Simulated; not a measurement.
# Se4SnCdCu2, PBEsol: a self-consistent calculation at fixed positions

Program: an electronic-structure code (development build), plane waves with its own PAW datasets. The cell is strained, with displaced atoms. It was generated, and needn't be a real material.

## Input

Lengths are in Å, energies in eV and positions fractional. Keys for the starting density, mixing and convergence are left out.

```yaml
crystal:
  lattice:
    - [0.271225, 5.781111, 0.082259]
    - [5.983444, 0.271225, -0.142101]
    - [3.266226, 2.945767, -5.627472]
  atoms:
    - { symbol: Se, position: [0.405376, 0.389321, 0.729703] }
    - { symbol: Se, position: [0.591727, 0.126535, 0.264629] }
    - { symbol: Se, position: [0.880457, 0.877415, 0.731119] }
    - { symbol: Se, position: [0.129581, 0.596894, 0.265032] }
    - { symbol: Sn, position: [0.502952, 0.498364, 0.993608] }
    - { symbol: Cd, position: [0.001537, 0.008483, 0.990675] }
    - { symbol: Cu, position: [0.753654, 0.247585, 0.497403] }
    - { symbol: Cu, position: [0.253745, 0.740244, 0.502591] }
kpoints:
  mp_grid: { grid: [4, 4, 3], shift: [0.5, 0.5, 0.0] }
magnetization:
  spin_polarized: false
scf:
  occupations: { method: gaussian, width: 0.1193 }
  lower_state_search: "off"
hamiltonian:
  pseudopotentials: { kind: paw }
  xc: pbesol
basis:
  ecutwfc: 420
```

## Result

- Free energy: -49010.0536 eV per cell, -6126.2567 eV per atom (its zero depends on the PAW datasets)
- Energy extrapolated to zero smearing: -49010.0536 eV per cell
- Valence electrons: 136
- k-points at the start of the run: 24
- Spin: not polarised

Electrons near each atom are the smooth valence density's integral over a sphere (radii in Å: Se 1.40, Sn 1.40, Cd 1.40, Cu 1.40). The spheres may overlap, only waves up to 11 Å⁻¹ are summed, and the values aren't ionic charges.

| Atom | Electrons |
|---|---|
| Se 1 | 15.15 |
| Se 2 | 15.23 |
| Se 3 | 15.12 |
| Se 4 | 15.15 |
| Sn 5 | 12.47 |
| Cd 6 | 18.74 |
| Cu 7 | 18.60 |
| Cu 8 | 18.57 |

Long-wave Fourier components of the smooth valence density, as its integral over the cell times exp(-iG·r), in electrons:

| h k l | d, Å | Re | Im |
|---|---|---|---|
| 0 0 1 | 5.591 | -11.9 | 1.39 |
| 0 1 1 | 5.372 | 3.81 | 0.67 |
| 1 0 0 | 5.189 | 2.49 | -0.79 |
| 0 1 0 | 5.151 | 2.78 | -2.24 |
| 1 0 1 | 5.056 | 2.74 | 1.47 |
| 1 1 1 | 4.349 | -6.56 | 2.96 |
| 1 -1 0 | 3.961 | -6.36 | 0.71 |
| 1 1 2 | 3.454 | 56.0 | -45.2 |
| 1 1 0 | 3.412 | 53.9 | 45.7 |
| 1 -1 -1 | 3.320 | 51.4 | -47.9 |
| 0 1 2 | 3.234 | 7.98 | 1.08 |
| 1 0 -1 | 3.176 | 8.77 | -0.97 |
| 1 -1 1 | 3.151 | 52.3 | 43.8 |
| 0 1 -1 | 3.090 | 9.03 | -1.89 |

This state isn't known to be the ground state.
